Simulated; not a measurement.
# Cr8Nb4, r2SCAN: a self-consistent calculation at fixed positions

Program: an electronic-structure code (development build), plane waves with its own PAW datasets. The cell is a crystal's, with a point defect. It was generated, and needn't be a real material.

## Input

Lengths are in Å, energies in eV and positions fractional. Keys for the starting density, mixing and convergence are left out.

```yaml
crystal:
  lattice:
    - [-3.528104, 7.121908, 3.45633]
    - [3.522424, -0.046387, 3.543423]
    - [3.481937, 3.54082, -0.0059]
  atoms:
    - { symbol: Cr, position: [0.993391, 0.014936, 0.996993] }
    - { symbol: Nb, position: [0.486819, 0.526443, 0.991527] }
    - { symbol: Nb, position: [0.122167, 0.383365, 0.258433] }
    - { symbol: Nb, position: [0.633774, 0.893001, 0.255524] }
    - { symbol: Cr, position: [0.31763, 0.941892, 0.61811] }
    - { symbol: Cr, position: [0.813043, 0.430834, 0.627292] }
    - { symbol: Cr, position: [0.054097, 0.684298, 0.647308] }
    - { symbol: Cr, position: [0.564191, 0.212754, 0.613723] }
    - { symbol: Nb, position: [0.31125, 0.955527, 0.086635] }
    - { symbol: Cr, position: [0.812711, 0.447226, 0.12114] }
    - { symbol: Cr, position: [0.305042, 0.435204, 0.636358] }
    - { symbol: Cr, position: [0.811759, 0.939427, 0.635617] }
kpoints:
  mp_grid: { grid: [3, 4, 5], shift: [0.5, 0.0, 0.5] }
magnetization:
  spin_polarized: false
scf:
  occupations: { method: cold, width: 0.0518 }
  lower_state_search: "off"
hamiltonian:
  pseudopotentials: { kind: paw }
  xc: r2scan
basis:
  ecutwfc: 500
```

## Result

- Free energy: -45311.2512 eV per cell, -3775.9376 eV per atom (its zero depends on the PAW datasets)
- Energy extrapolated to zero smearing: -45311.2502 eV per cell
- Valence electrons: 164
- k-points at the start of the run: 31
- Spin: not polarised

Electrons near each atom are the smooth valence density's integral over a sphere (radii in Å: Cr 1.40, Nb 1.40). The spheres may overlap, only waves up to 11 Å⁻¹ are summed, and the values aren't ionic charges.

| Atom | Electrons |
|---|---|
| Cr 1 | 13.16 |
| Nb 2 | 11.30 |
| Nb 3 | 11.24 |
| Nb 4 | 11.22 |
| Cr 5 | 13.93 |
| Cr 6 | 13.76 |
| Cr 7 | 13.73 |
| Cr 8 | 13.88 |
| Nb 9 | 11.94 |
| Cr 10 | 13.79 |
| Cr 11 | 13.90 |
| Cr 12 | 13.71 |

Long-wave Fourier components of the smooth valence density, as its integral over the cell times exp(-iG·r), in electrons:

| h k l | d, Å | Re | Im |
|---|---|---|---|
| 1 0 0 | 8.118 | 3.13 | 2.12 |
| 0 1 0 | 4.285 | -0.78 | -2.75 |
| 1 0 1 | 4.283 | 6.75 | -0.60 |
| 0 1 1 | 4.227 | 0.29 | 2.77 |
| 1 -1 0 | 4.126 | -9.45 | -10.2 |
| 0 0 1 | 4.063 | -10.7 | 19.0 |
| 2 0 0 | 4.059 | -10.4 | 14.9 |
| 1 1 1 | 4.055 | -8.65 | -11.3 |
| 2 0 1 | 3.562 | -1.05 | 1.51 |
| 1 1 0 | 3.524 | 1.19 | 2.66 |
| 1 -1 -1 | 3.503 | 1.86 | 3.36 |
| 2 -1 0 | 3.273 | 3.08 | -2.05 |
| 2 1 1 | 3.228 | 0.06 | -3.63 |
| 1 0 -1 | 3.211 | 1.24 | 0.05 |

This state isn't known to be the ground state.
